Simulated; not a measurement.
# Ni2CeCl6, r2SCAN: a self-consistent calculation at fixed positions

Program: an electronic-structure code (development build), plane waves with its own PAW datasets. The cell is disordered. It was generated, and needn't be a real material.

## Input

Lengths are in Å, energies in eV and positions fractional. Keys for the starting density, mixing and convergence are left out.

```yaml
crystal:
  lattice:
    - [6.323293, -0.010481, -1.92735]
    - [0.608827, 6.857767, 0.833195]
    - [0.299017, -1.092117, 6.148453]
  atoms:
    - { symbol: Ni, position: [0.400937, 0.742481, 0.874485] }
    - { symbol: Ni, position: [0.653732, 0.809051, 0.375597] }
    - { symbol: Ce, position: [0.906157, 0.000227, 0.949634] }
    - { symbol: Cl, position: [0.783823, 0.499073, 0.072843] }
    - { symbol: Cl, position: [0.191135, 0.513632, 0.361955] }
    - { symbol: Cl, position: [0.191246, 0.018407, 0.521637] }
    - { symbol: Cl, position: [0.343429, 0.325367, 0.963206] }
    - { symbol: Cl, position: [0.611844, 0.363295, 0.426087] }
    - { symbol: Cl, position: [0.978031, 0.52211, 0.711535] }
kpoints:
  mp_grid: { grid: [3, 3, 3], shift: [0.0, 0.5, 0.5] }
magnetization:
  spin_polarized: false
scf:
  occupations: { method: fermi_dirac }
  lower_state_search: standard
hamiltonian:
  pseudopotentials: { kind: paw }
  xc: r2scan
basis:
  ecutwfc: 500
```

## Result

- Free energy: -24777.3794 eV per cell, -2753.0422 eV per atom (its zero depends on the PAW datasets)
- Energy extrapolated to zero smearing: -24776.9558 eV per cell
- Valence electrons: 90
- k-points at the start of the run: 14
- Spin: not polarised

Electrons near each atom are the smooth valence density's integral over a sphere (radii in Å: Ni 1.38, Ce 1.40, Cl 1.28). The spheres may overlap, only waves up to 11 Å⁻¹ are summed, and the values aren't ionic charges.

| Atom | Electrons |
|---|---|
| Ni 1 | 16.73 |
| Ni 2 | 16.74 |
| Ce 3 | 9.02 |
| Cl 4 | 6.05 |
| Cl 5 | 5.98 |
| Cl 6 | 6.07 |
| Cl 7 | 6.05 |
| Cl 8 | 6.00 |
| Cl 9 | 6.00 |

Long-wave Fourier components of the smooth valence density, as its integral over the cell times exp(-iG·r), in electrons:

| h k l | d, Å | Re | Im |
|---|---|---|---|
| 0 1 0 | 6.922 | -4.67 | 22.8 |
| 1 0 0 | 6.412 | -12.0 | 3.12 |
| 0 0 1 | 6.063 | 2.75 | 0.89 |
| 1 0 -1 | 5.048 | -15.0 | -10.2 |
| 1 1 0 | 4.791 | -3.38 | -11.6 |
| 0 1 -1 | 4.654 | -0.39 | -0.88 |
| 1 -1 0 | 4.621 | 5.68 | 17.7 |
| 0 1 1 | 4.473 | -4.00 | 0.47 |
| 1 1 -1 | 4.205 | 9.26 | -14.6 |
| 1 -1 -1 | 3.963 | -2.72 | 15.7 |
| 1 0 1 | 3.958 | 14.7 | -3.83 |
| 0 2 0 | 3.461 | -6.36 | 13.2 |
| 1 -1 1 | 3.442 | -3.56 | -6.32 |
| 1 1 1 | 3.431 | 20.5 | 10.7 |

This state isn't known to be the ground state.
